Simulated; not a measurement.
# O4IPrBi2, r2SCAN: a self-consistent calculation at fixed positions

Program: an electronic-structure code (development build), plane waves with its own PAW datasets. The cell is strained, with displaced atoms. It was generated, and needn't be a real material.

## Input

Lengths are in Å, energies in eV and positions fractional. Keys for the starting density, mixing and convergence are left out.

```yaml
crystal:
  lattice:
    - [4.06496, -0.000964, 0.000729]
    - [-0.000964, 4.065448, -0.001411]
    - [0.001766, -0.00342, 9.851449]
  atoms:
    - { symbol: O, position: [0.52676, 0.028591, 0.8493] }
    - { symbol: O, position: [0.023887, 0.43482, 0.873062] }
    - { symbol: O, position: [0.536093, 0.095621, 0.129535] }
    - { symbol: O, position: [0.02534, 0.569131, 0.150275] }
    - { symbol: I, position: [0.938057, 0.981263, 0.50806] }
    - { symbol: Pr, position: [0.961113, 0.977239, 0.000181] }
    - { symbol: Bi, position: [0.563496, 0.456035, 0.749469] }
    - { symbol: Bi, position: [0.542092, 0.475183, 0.291429] }
kpoints:
  mp_grid: { grid: [5, 5, 2], shift: [0.0, 0.0, 0.0] }
magnetization:
  spin_polarized: false
scf:
  occupations: { method: cold, width: 0.1711 }
hamiltonian:
  pseudopotentials: { kind: paw }
  xc: r2scan
basis:
  ecutwfc: 500
```

## Result

- Free energy: -41575.2839 eV per cell, -5196.9105 eV per atom (its zero depends on the PAW datasets)
- Energy extrapolated to zero smearing: -41575.2503 eV per cell
- Valence electrons: 84
- k-points at the start of the run: 26
- Spin: not polarised

Electrons near each atom are the smooth valence density's integral over a sphere (radii in Å: O 0.95, I 1.40, Pr 1.40, Bi 1.40). The spheres may overlap, only waves up to 11 Å⁻¹ are summed, and the values aren't ionic charges.

| Atom | Electrons |
|---|---|
| O 1 | 5.75 |
| O 2 | 5.68 |
| O 3 | 5.65 |
| O 4 | 5.59 |
| I 5 | 15.12 |
| Pr 6 | 10.47 |
| Bi 7 | 12.77 |
| Bi 8 | 12.53 |

Long-wave Fourier components of the smooth valence density, as the integral over the cell of the density times exp(-iG·r), in electrons:

| h k l | d, Å | Re | Im |
|---|---|---|---|
| 0 0 1 | 9.851 | 7.20 | 1.17 |
| 0 0 2 | 4.926 | -2.23 | 4.01 |
| 0 1 0 | 4.065 | 0.54 | -5.45 |
| 1 0 0 | 4.065 | 0.28 | 13.6 |
| 0 1 -1 | 3.759 | -5.22 | -4.61 |
| 1 0 1 | 3.758 | -2.87 | -3.49 |
| 1 0 -1 | 3.757 | 0.11 | -2.87 |
| 0 1 1 | 3.757 | 0.64 | -0.78 |
| 0 0 3 | 3.284 | -14.7 | -0.78 |
| 0 1 -2 | 3.136 | 28.2 | 9.84 |
| 1 0 2 | 3.136 | 29.7 | -4.06 |
| 1 0 -2 | 3.135 | 30.3 | 4.76 |
| 0 1 2 | 3.134 | 33.4 | 0.38 |
| 1 -1 0 | 2.875 | 10.8 | -5.06 |

This state isn't known to be the ground state. Spin polarisation was switched off, and a magnetic state may lie much lower.
